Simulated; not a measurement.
# Li3CeCd2, r2SCAN: a self-consistent calculation at fixed positions

Program: an electronic-structure code (development build), plane waves with its own PAW datasets. The cell is a known structure type with other elements put in, then strained and with its atoms displaced. It was generated, and needn't be a real material.

## Input

Lengths are in Å, energies in eV and positions fractional. Keys for the starting density, mixing and convergence are left out.

```yaml
crystal:
  lattice:
    - [2.279405, 4.006619, 0.026355]
    - [-2.28941, 4.012395, 0.039916]
    - [-0.021673, 0.061146, 7.2979]
  atoms:
    - { symbol: Li, position: [0.364232, 0.327532, 0.654045] }
    - { symbol: Li, position: [0.708185, 0.588007, 0.385913] }
    - { symbol: Li, position: [0.980603, 0.043094, 0.527809] }
    - { symbol: Ce, position: [0.992687, 0.99887, 0.934289] }
    - { symbol: Cd, position: [0.362133, 0.289133, 0.28494] }
    - { symbol: Cd, position: [0.703968, 0.632621, 0.702493] }
kpoints:
  mp_grid: { grid: [5, 5, 3], shift: [0.5, 0.5, 0.0] }
magnetization:
  spin_polarized: false
scf:
  occupations: { method: gaussian, width: 0.0945 }
  lower_state_search: standard
hamiltonian:
  pseudopotentials: { kind: paw }
  xc: r2scan
basis:
  ecutwfc: 500
```

## Result

- Free energy: -23740.7078 eV per cell, -3956.7846 eV per atom (its zero depends on the PAW datasets)
- Energy extrapolated to zero smearing: -23740.6827 eV per cell
- Valence electrons: 61
- k-points at the start of the run: 38
- Spin: not polarised

Electrons near each atom are the smooth valence density's integral over a sphere (radii in Å: Li 1.40, Ce 1.40, Cd 1.40). The spheres may overlap, only waves up to 11 Å⁻¹ are summed, and the values aren't ionic charges.

| Atom | Electrons |
|---|---|
| Li 1 | 2.91 |
| Li 2 | 2.88 |
| Li 3 | 2.76 |
| Ce 4 | 9.22 |
| Cd 5 | 18.73 |
| Cd 6 | 18.98 |

Long-wave Fourier components of the smooth valence density, as its integral over the cell times exp(-iG·r), in electrons:

| h k l | d, Å | Re | Im |
|---|---|---|---|
| 0 0 1 | 7.297 | -6.62 | 4.61 |
| 1 1 0 | 4.009 | -9.99 | -0.72 |
| 0 1 0 | 3.974 | -8.66 | -4.96 |
| 1 0 0 | 3.965 | -7.97 | 4.16 |
| 0 0 2 | 3.648 | -20.8 | 1.71 |
| 1 1 1 | 3.539 | 29.3 | 5.54 |
| 0 1 1 | 3.510 | -13.4 | -2.32 |
| 1 1 -1 | 3.489 | -12.8 | -1.44 |
| 1 0 1 | 3.489 | -14.5 | 4.86 |
| 1 0 -1 | 3.480 | 29.7 | -9.46 |
| 0 1 -1 | 3.470 | 30.7 | 3.75 |
| 1 1 2 | 2.721 | 8.78 | 1.53 |
| 0 1 2 | 2.706 | 21.6 | 8.58 |
| 1 0 2 | 2.689 | 22.4 | 1.09 |

This state isn't known to be the ground state.
